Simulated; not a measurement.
# TaBr, r2SCAN with spin-orbit coupling: a self-consistent calculation at fixed positions

Program: an electronic-structure code (development build), plane waves with its own PAW datasets. The cell is a known structure type with other elements put in, then strained and with its atoms displaced. It was generated, and needn't be a real material.

## Input

Lengths are in Å, energies in eV and positions fractional. Keys for the starting density, mixing and convergence are left out.

```yaml
crystal:
  lattice:
    - [0.051767, 2.922661, 2.948901]
    - [2.882149, 0.100875, 2.899793]
    - [2.805122, 2.796527, 0.177901]
  atoms:
    - { symbol: Ta, position: [0.949699, 0.98323, 0.067514] }
    - { symbol: Br, position: [0.593106, 0.448139, 0.468566] }
kpoints:
  mp_grid: { grid: [5, 6, 6], shift: [0.0, 0.5, 0.0] }
magnetization:
  noncollinear: true
  spin_orbit: true
scf:
  occupations: { method: fermi_dirac }
hamiltonian:
  pseudopotentials: { kind: paw_fr }
  xc: r2scan
basis:
  ecutwfc: 500
```

## Result

- Free energy: -12706.6120 eV per cell, -6353.3060 eV per atom (its zero depends on the PAW datasets)
- Energy extrapolated to zero smearing: -12706.5711 eV per cell
- Valence electrons: 20
- k-points at the start of the run: 90
- Spin: spinor wavefunctions, with every site's spin moment under 0.01 μB

Electrons near each atom are the smooth valence density's integral over a sphere (radii in Å: Ta 1.40, Br 1.40). The spheres may overlap, only waves up to 11 Å⁻¹ are summed, and the values aren't ionic charges.

| Atom | Electrons |
|---|---|
| Ta 1 | 11.09 |
| Br 2 | 6.38 |

Long-wave Fourier components of the smooth valence density, as its integral over the cell times exp(-iG·r), in electrons:

| h k l | d, Å | Re | Im |
|---|---|---|---|
| 1 1 1 | 3.382 | 4.13 | 0.19 |
| 1 0 0 | 3.302 | 4.14 | 4.19 |
| 0 1 0 | 3.225 | 4.10 | -0.29 |
| 0 0 1 | 3.110 | 3.26 | -3.46 |
| 1 1 0 | 2.826 | 7.87 | 1.86 |
| 0 1 1 | 2.815 | 7.81 | -0.70 |
| 1 0 1 | 2.802 | 8.22 | -1.53 |
| 2 1 1 | 2.075 | 4.37 | 0.59 |
| 1 2 1 | 2.042 | 4.51 | 0.61 |
| 1 -1 0 | 1.998 | 3.91 | 0.13 |
| 1 1 2 | 1.975 | 3.85 | -1.31 |
| 1 0 -1 | 1.950 | 2.90 | 1.83 |
| 0 1 -1 | 1.914 | 3.38 | 1.71 |
| 2 2 1 | 1.763 | 2.13 | 1.02 |

This state isn't known to be the ground state.
